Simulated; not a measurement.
# Ti3Pd5, a composed functional: a self-consistent calculation at fixed positions

Program: an electronic-structure code (development build), plane waves with its own PAW datasets. The cell is strained, with displaced atoms. It was generated, and needn't be a real material.

## Input

Lengths are in Å, energies in eV and positions fractional. Keys for the starting density, mixing and convergence are left out.

```yaml
crystal:
  lattice:
    - [3.323234, 0.009212, 0.009816]
    - [0.009212, 3.299715, -0.014362]
    - [0.034404, -0.050334, 11.583015]
  atoms:
    - { symbol: Ti, position: [0.49286, 0.497831, 0.129029] }
    - { symbol: Ti, position: [0.485382, 0.504579, 0.873157] }
    - { symbol: Pd, position: [0.004125, 0.997256, 0.250222] }
    - { symbol: Pd, position: [0.004894, 0.006238, 0.750341] }
    - { symbol: Pd, position: [0.001395, 0.99789, 0.997243] }
    - { symbol: Pd, position: [0.50082, 0.495478, 0.377918] }
    - { symbol: Pd, position: [0.505259, 0.499012, 0.629629] }
    - { symbol: Ti, position: [0.992528, 0.995959, 0.503158] }
kpoints:
  mp_grid: { grid: [3, 3, 1], shift: [0, 0, 0] }
magnetization:
  spin_polarized: false
scf:
  occupations: { method: fermi_dirac, width: 0.0361 }
hamiltonian:
  pseudopotentials: { kind: paw }
  xc:
    exchange: pbe
    correlation: pbe
    exx: { coeff: 0.118, omega: 0.166 }
basis:
  ecutwfc: 420
```

## Result

The hybrid ran on the mesh above. Its free energy and density were then corrected to a 5×6×2 mesh, by adding the change that a PBE run showed between the two meshes.

- Free energy: -42372.7665 eV per cell, -5296.5958 eV per atom (its zero depends on the PAW datasets)
- Valence electrons: 126
- k-points at the start of the run: 5
- Spin: not polarised

Electrons near each atom are the smooth valence density's integral over a sphere (radii in Å: Ti 1.40, Pd 1.40). The spheres may overlap, only waves up to 11 Å⁻¹ are summed, and the values aren't ionic charges.

| Atom | Electrons |
|---|---|
| Ti 1 | 10.77 |
| Ti 2 | 10.81 |
| Pd 3 | 17.41 |
| Pd 4 | 17.44 |
| Pd 5 | 17.46 |
| Pd 6 | 17.40 |
| Pd 7 | 17.43 |
| Ti 8 | 10.74 |

Long-wave Fourier components of the smooth valence density, as its integral over the cell times exp(-iG·r), in electrons:

| h k l | d, Å | Re | Im |
|---|---|---|---|
| 0 0 1 | 11.582 | -2.62 | 1.00 |
| 0 0 2 | 5.791 | -6.82 | 0.29 |
| 0 0 3 | 3.861 | 11.9 | 0.09 |
| 1 0 0 | 3.323 | 4.79 | -1.05 |
| 0 1 0 | 3.300 | 4.74 | -0.23 |
| 1 0 1 | 3.199 | 11.5 | -1.48 |
| 1 0 -1 | 3.189 | 11.4 | -1.56 |
| 0 1 -1 | 3.181 | 11.1 | 0.34 |
| 0 1 1 | 3.166 | 11.6 | 0.36 |
| 0 0 4 | 2.896 | 4.44 | 2.61 |
| 1 0 2 | 2.890 | -2.94 | 1.07 |
| 0 1 -2 | 2.878 | -3.57 | 0.39 |
| 1 0 -2 | 2.875 | -4.25 | 0.70 |
| 0 1 2 | 2.856 | -3.63 | 0.73 |

This state isn't known to be the ground state.
